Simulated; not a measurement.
# ZnCl4, r2SCAN: a self-consistent calculation at fixed positions

Program: an electronic-structure code (development build), plane waves with its own PAW datasets. The system is an isolated atom, molecule or cluster in a periodic box.

## Input

Lengths are in Å, energies in eV and positions fractional. Keys for the starting density, mixing and convergence are left out.

```yaml
crystal:
  lattice:
    - [9.954006, 0.0, 0.0]
    - [0.0, 9.954006, 0.0]
    - [0.0, 0.0, 9.954006]
  atoms:
    - { symbol: Zn, position: [0.5, 0.5, 0.5] }
    - { symbol: Cl, position: [0.634268496, 0.634268496, 0.634268496] }
    - { symbol: Cl, position: [0.634268496, 0.365731504, 0.365731504] }
    - { symbol: Cl, position: [0.365731504, 0.634268496, 0.365731504] }
    - { symbol: Cl, position: [0.365731504, 0.365731504, 0.634268496] }
kpoints:
  mp_grid: { grid: [1, 1, 1], shift: [0.0, 0.0, 0.0] }
magnetization:
  spin_polarized: false
scf:
  occupations: { method: gaussian, width: 0.0536 }
  lower_state_search: "off"
hamiltonian:
  pseudopotentials: { kind: paw }
  xc: r2scan
basis:
  ecutwfc: 500
```

## Result

- Free energy: -7660.5164 eV per cell, -1532.1033 eV per atom (its zero depends on the PAW datasets)
- Energy extrapolated to zero smearing: -7660.4596 eV per cell
- Valence electrons: 40
- k-points at the start of the run: 1
- Spin: not polarised

Electrons near each atom are the smooth valence density's integral over a sphere (radii in Å: Zn 1.40, Cl 1.28). The spheres may overlap, only waves up to 11 Å⁻¹ are summed, and the values aren't ionic charges.

| Atom | Electrons |
|---|---|
| Zn 1 | 11.26 |
| Cl 2 | 6.03 |
| Cl 3 | 6.03 |
| Cl 4 | 6.03 |
| Cl 5 | 6.03 |

Long-wave Fourier components of the smooth valence density, as its integral over the cell times exp(-iG·r), in electrons:

| h k l | d, Å | Re | Im |
|---|---|---|---|
| 0 0 1 | 9.954 | -28.9 | 0.00 |
| 0 1 0 | 9.954 | -28.9 | 0.00 |
| 1 0 0 | 9.954 | -28.9 | 0.00 |
| 0 1 1 | 7.038 | 21.8 | 0.00 |
| 0 1 -1 | 7.038 | 21.8 | 0.00 |
| 1 0 1 | 7.038 | 21.8 | 0.00 |
| 1 0 -1 | 7.038 | 21.8 | 0.00 |
| 1 1 0 | 7.038 | 21.8 | 0.00 |
| 1 -1 0 | 7.038 | 21.8 | 0.00 |
| 1 1 1 | 5.747 | -17.3 | -9.60 |
| 1 1 -1 | 5.747 | -17.3 | 9.60 |
| 1 -1 1 | 5.747 | -17.3 | 9.60 |
| 1 -1 -1 | 5.747 | -17.3 | -9.60 |
| 0 0 2 | 4.977 | 7.68 | 0.00 |

This state isn't known to be the ground state.
